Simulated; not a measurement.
# Ru2Sn8Mg2, r2SCAN: a self-consistent calculation at fixed positions

Program: an electronic-structure code (development build), plane waves with its own PAW datasets. The cell is strained, with displaced atoms. It was generated, and needn't be a real material.

## Input

Lengths are in Å, energies in eV and positions fractional. Keys for the starting density, mixing and convergence are left out.

```yaml
crystal:
  lattice:
    - [0.019726, 6.745252, 0.078279]
    - [6.667301, 0.019726, -0.032731]
    - [3.370634, 3.317628, -5.48463]
  atoms:
    - { symbol: Ru, position: [0.2458, 0.271364, 0.487065] }
    - { symbol: Ru, position: [0.728941, 0.756494, 0.523301] }
    - { symbol: Sn, position: [0.723232, 0.505691, 0.282622] }
    - { symbol: Sn, position: [0.533086, 0.987517, 0.254797] }
    - { symbol: Sn, position: [0.002996, 0.223858, 0.251181] }
    - { symbol: Sn, position: [0.178571, 0.696159, 0.315636] }
    - { symbol: Sn, position: [0.769809, 0.310241, 0.714457] }
    - { symbol: Sn, position: [0.993534, 0.788591, 0.690666] }
    - { symbol: Sn, position: [0.484407, 0.986902, 0.730404] }
    - { symbol: Sn, position: [0.281993, 0.488882, 0.672139] }
    - { symbol: Mg, position: [0.019657, 0.956033, 0.020479] }
    - { symbol: Mg, position: [0.463634, 0.49756, 0.012661] }
kpoints:
  mp_grid: { grid: [3, 3, 3], shift: [0.0, 0.0, 0.5] }
magnetization:
  spin_polarized: false
scf:
  occupations: { method: fermi_dirac, width: 0.0117 }
  lower_state_search: "off"
hamiltonian:
  pseudopotentials: { kind: paw }
  xc: r2scan
basis:
  ecutwfc: 500
```

## Result

- Free energy: -63942.6610 eV per cell, -5328.5551 eV per atom (its zero depends on the PAW datasets)
- Energy extrapolated to zero smearing: -63942.6608 eV per cell
- Valence electrons: 164
- k-points at the start of the run: 14
- Spin: not polarised

Electrons near each atom are the smooth valence density's integral over a sphere (radii in Å: Ru 1.40, Sn 1.40, Mg 1.40). The spheres may overlap, only waves up to 11 Å⁻¹ are summed, and the values aren't ionic charges.

| Atom | Electrons |
|---|---|
| Ru 1 | 15.26 |
| Ru 2 | 15.34 |
| Sn 3 | 12.42 |
| Sn 4 | 12.34 |
| Sn 5 | 12.38 |
| Sn 6 | 12.58 |
| Sn 7 | 12.40 |
| Sn 8 | 12.41 |
| Sn 9 | 12.38 |
| Sn 10 | 12.53 |
| Mg 11 | 9.10 |
| Mg 12 | 9.10 |

Long-wave Fourier components of the smooth valence density, as its integral over the cell times exp(-iG·r), in electrons:

| h k l | d, Å | Re | Im |
|---|---|---|---|
| 1 0 0 | 5.812 | 1.23 | -0.56 |
| 0 1 1 | 5.729 | 5.31 | -2.68 |
| 1 0 1 | 5.692 | -1.99 | -3.27 |
| 0 1 0 | 5.678 | -5.14 | 3.81 |
| 0 0 1 | 5.506 | -31.0 | -2.23 |
| 1 1 1 | 4.756 | 11.9 | -5.21 |
| 1 -1 0 | 4.727 | 8.89 | 1.87 |
| 1 -1 -1 | 3.629 | -7.41 | -3.06 |
| 1 1 0 | 3.616 | -5.43 | 4.80 |
| 1 1 2 | 3.582 | 5.16 | 8.55 |
| 1 -1 1 | 3.546 | 1.46 | -3.71 |
| 2 0 1 | 3.372 | 19.4 | 1.16 |
| 0 2 1 | 3.333 | 15.4 | -2.86 |
| 1 0 -1 | 3.256 | -1.21 | 4.84 |

This state isn't known to be the ground state.
